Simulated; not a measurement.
# PdSbMn, PBE: a self-consistent calculation at fixed positions

Program: an electronic-structure code (development build), plane waves with its own PAW datasets. The cell is a known structure type with other elements put in, then strained and with its atoms displaced. It was generated, and needn't be a real material.

## Input

Lengths are in Å, energies in eV and positions fractional. Keys for the starting density, mixing and convergence are left out.

```yaml
crystal:
  lattice:
    - [0.065025, 2.964379, 2.955556]
    - [3.013694, 0.036327, 2.984253]
    - [3.007397, 2.98678, 0.042624]
  atoms:
    - { symbol: Pd, position: [0.520432, 0.504994, 0.533066] }
    - { symbol: Sb, position: [0.975103, 0.03317, 0.026584] }
    - { symbol: Mn, position: [0.293614, 0.240999, 0.217627] }
kpoints:
  mp_grid: { grid: [5, 5, 5], shift: [0.0, 0.0, 0.5] }
magnetization:
  spin_polarized: false
scf:
  occupations: { method: fermi_dirac }
  lower_state_search: "off"
hamiltonian:
  pseudopotentials: { kind: paw }
  xc: pbe
basis:
  ecutwfc: 420
```

## Result

- Free energy: -17355.2028 eV per cell, -5785.0676 eV per atom (its zero depends on the PAW datasets)
- Energy extrapolated to zero smearing: -17355.1273 eV per cell
- Valence electrons: 48
- k-points at the start of the run: 63
- Spin: not polarised

Electrons near each atom are the smooth valence density's integral over a sphere (radii in Å: Pd 1.40, Sb 1.40, Mn 1.40). The spheres may overlap, only waves up to 11 Å⁻¹ are summed, and the values aren't ionic charges.

| Atom | Electrons |
|---|---|
| Pd 1 | 17.44 |
| Sb 2 | 13.39 |
| Mn 3 | 15.07 |

Long-wave Fourier components of the smooth valence density, as its integral over the cell times exp(-iG·r), in electrons:

| h k l | d, Å | Re | Im |
|---|---|---|---|
| 1 1 1 | 3.474 | -2.21 | 13.8 |
| 0 1 0 | 3.418 | -2.51 | -12.9 |
| 0 0 1 | 3.409 | -0.52 | -10.0 |
| 1 0 0 | 3.375 | -6.02 | -7.59 |
| 0 1 1 | 2.977 | 9.37 | -8.70 |
| 1 0 1 | 2.957 | 9.26 | -3.17 |
| 1 1 0 | 2.948 | 9.94 | -0.03 |
| 1 2 1 | 2.120 | 21.0 | -5.38 |
| 1 1 2 | 2.119 | 20.3 | -5.24 |
| 2 1 1 | 2.092 | 20.5 | -6.34 |
| 0 1 -1 | 2.083 | 21.7 | -0.02 |
| 1 -1 0 | 2.078 | 20.8 | -1.10 |
| 1 0 -1 | 2.070 | 20.4 | -1.01 |
| 1 2 2 | 1.815 | 0.81 | -5.78 |

This state isn't known to be the ground state.
